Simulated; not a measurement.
# Ge2Re2Tm, PBE: a self-consistent calculation at fixed positions

Program: an electronic-structure code (development build), plane waves with its own PAW datasets. The cell is a known structure type with other elements put in, at an estimated volume. It was generated, and needn't be a real material.

## Input

Lengths are in Å, energies in eV and positions fractional. Keys for the starting density, mixing and convergence are left out.

```yaml
crystal:
  lattice:
    - [2.058608, 3.565612, 0.0]
    - [-2.058608, 3.565612, 0.0]
    - [0.0, 0.0, 6.719579]
  atoms:
    - { symbol: Ge, position: [0.3333, 0.3334, 0.27192] }
    - { symbol: Ge, position: [0.6667, 0.6666, 0.72808] }
    - { symbol: Re, position: [0.3333, 0.3334, 0.6387] }
    - { symbol: Re, position: [0.6667, 0.6666, 0.3613] }
    - { symbol: Tm, position: [0.0, 0.0, 0.0] }
kpoints:
  mp_grid: { grid: [5, 5, 3], shift: [0.0, 0.0, 0.5] }
magnetization:
  spin_polarized: false
scf:
  occupations: { method: fermi_dirac }
  lower_state_search: "off"
hamiltonian:
  pseudopotentials: { kind: paw }
  xc: pbe
basis:
  ecutwfc: 420
```

## Result

- Free energy: -43236.6348 eV per cell, -8647.3270 eV per atom (its zero depends on the PAW datasets)
- Energy extrapolated to zero smearing: -43236.3958 eV per cell
- Valence electrons: 81
- k-points at the start of the run: 24
- Spin: not polarised

Electrons near each atom are the smooth valence density's integral over a sphere (radii in Å: Ge 1.40, Re 1.40, Tm 1.40). The spheres may overlap, only waves up to 11 Å⁻¹ are summed, and the values aren't ionic charges.

| Atom | Electrons |
|---|---|
| Ge 1 | 13.61 |
| Ge 2 | 13.61 |
| Re 3 | 13.70 |
| Re 4 | 13.70 |
| Tm 5 | 20.85 |

Long-wave Fourier components of the smooth valence density, as its integral over the cell times exp(-iG·r), in electrons:

| h k l | d, Å | Re | Im |
|---|---|---|---|
| 0 0 1 | 6.720 | 0.46 | 0.00 |
| 0 1 0 | 3.566 | -3.10 | 0.00 |
| 1 1 0 | 3.566 | -3.08 | 0.00 |
| 1 0 0 | 3.566 | -3.08 | 0.00 |
| 0 0 2 | 3.360 | -6.29 | 0.00 |
| 0 1 1 | 3.150 | 17.5 | 0.00 |
| 0 1 -1 | 3.150 | 28.7 | 0.00 |
| 1 1 1 | 3.150 | 28.7 | 0.00 |
| 1 1 -1 | 3.150 | 17.5 | 0.00 |
| 1 0 1 | 3.150 | 17.5 | 0.00 |
| 1 0 -1 | 3.150 | 28.7 | 0.00 |
| 0 1 2 | 2.445 | 16.4 | 0.00 |
| 0 1 -2 | 2.445 | 29.7 | 0.00 |
| 1 0 2 | 2.445 | 16.4 | 0.00 |

This state isn't known to be the ground state.
